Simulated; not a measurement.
# CaB5, r2SCAN: a self-consistent calculation at fixed positions

Program: an electronic-structure code (development build), plane waves with its own PAW datasets. The cell is a crystal's, with a point defect. It was generated, and needn't be a real material.

## Input

Lengths are in Å, energies in eV and positions fractional. Keys for the starting density, mixing and convergence are left out.

```yaml
crystal:
  lattice:
    - [4.280331, 0.066317, -0.091568]
    - [0.066317, 4.271532, 0.085594]
    - [-0.091568, 0.085594, 4.034299]
  atoms:
    - { symbol: Ca, position: [0.996304, 0.995246, 0.99366] }
    - { symbol: B, position: [0.484229, 0.496681, 0.211623] }
    - { symbol: B, position: [0.213879, 0.51296, 0.497745] }
    - { symbol: B, position: [0.819726, 0.511239, 0.501843] }
    - { symbol: B, position: [0.478106, 0.186043, 0.502157] }
    - { symbol: B, position: [0.501655, 0.777622, 0.5296] }
kpoints:
  mp_grid: { grid: [4, 4, 5], shift: [0.5, 0.0, 0.5] }
magnetization:
  spin_polarized: false
scf:
  occupations: { method: fermi_dirac }
  lower_state_search: "off"
hamiltonian:
  pseudopotentials: { kind: paw }
  xc: r2scan
basis:
  ecutwfc: 500
```

## Result

- Free energy: -2603.5057 eV per cell, -433.9176 eV per atom (its zero depends on the PAW datasets)
- Energy extrapolated to zero smearing: -2603.4729 eV per cell
- Valence electrons: 25
- k-points at the start of the run: 40
- Spin: not polarised

Electrons near each atom are the smooth valence density's integral over a sphere (radii in Å: Ca 1.40, B 1.15). The spheres may overlap, only waves up to 11 Å⁻¹ are summed, and the values aren't ionic charges.

| Atom | Electrons |
|---|---|
| Ca 1 | 8.34 |
| B 2 | 3.12 |
| B 3 | 3.41 |
| B 4 | 3.09 |
| B 5 | 3.05 |
| B 6 | 3.25 |

Long-wave Fourier components of the smooth valence density, as its integral over the cell times exp(-iG·r), in electrons:

| h k l | d, Å | Re | Im |
|---|---|---|---|
| 1 0 0 | 4.276 | 2.34 | -0.46 |
| 0 1 0 | 4.267 | 2.06 | 0.67 |
| 0 0 1 | 4.029 | -0.54 | -1.22 |
| 1 1 0 | 3.070 | 5.02 | 0.48 |
| 1 0 -1 | 3.000 | 7.22 | -0.87 |
| 0 1 1 | 2.993 | 6.92 | 1.48 |
| 1 -1 0 | 2.973 | 5.31 | 0.17 |
| 0 1 -1 | 2.869 | 7.22 | -1.70 |
| 1 0 1 | 2.868 | 6.58 | 1.59 |
| 1 -1 -1 | 2.465 | 6.00 | 0.52 |
| 1 1 -1 | 2.444 | 5.77 | 0.97 |
| 1 1 1 | 2.440 | 6.40 | -0.48 |
| 1 -1 1 | 2.325 | 5.34 | -0.65 |
| 2 0 0 | 2.138 | 4.70 | 0.66 |

This state isn't known to be the ground state.
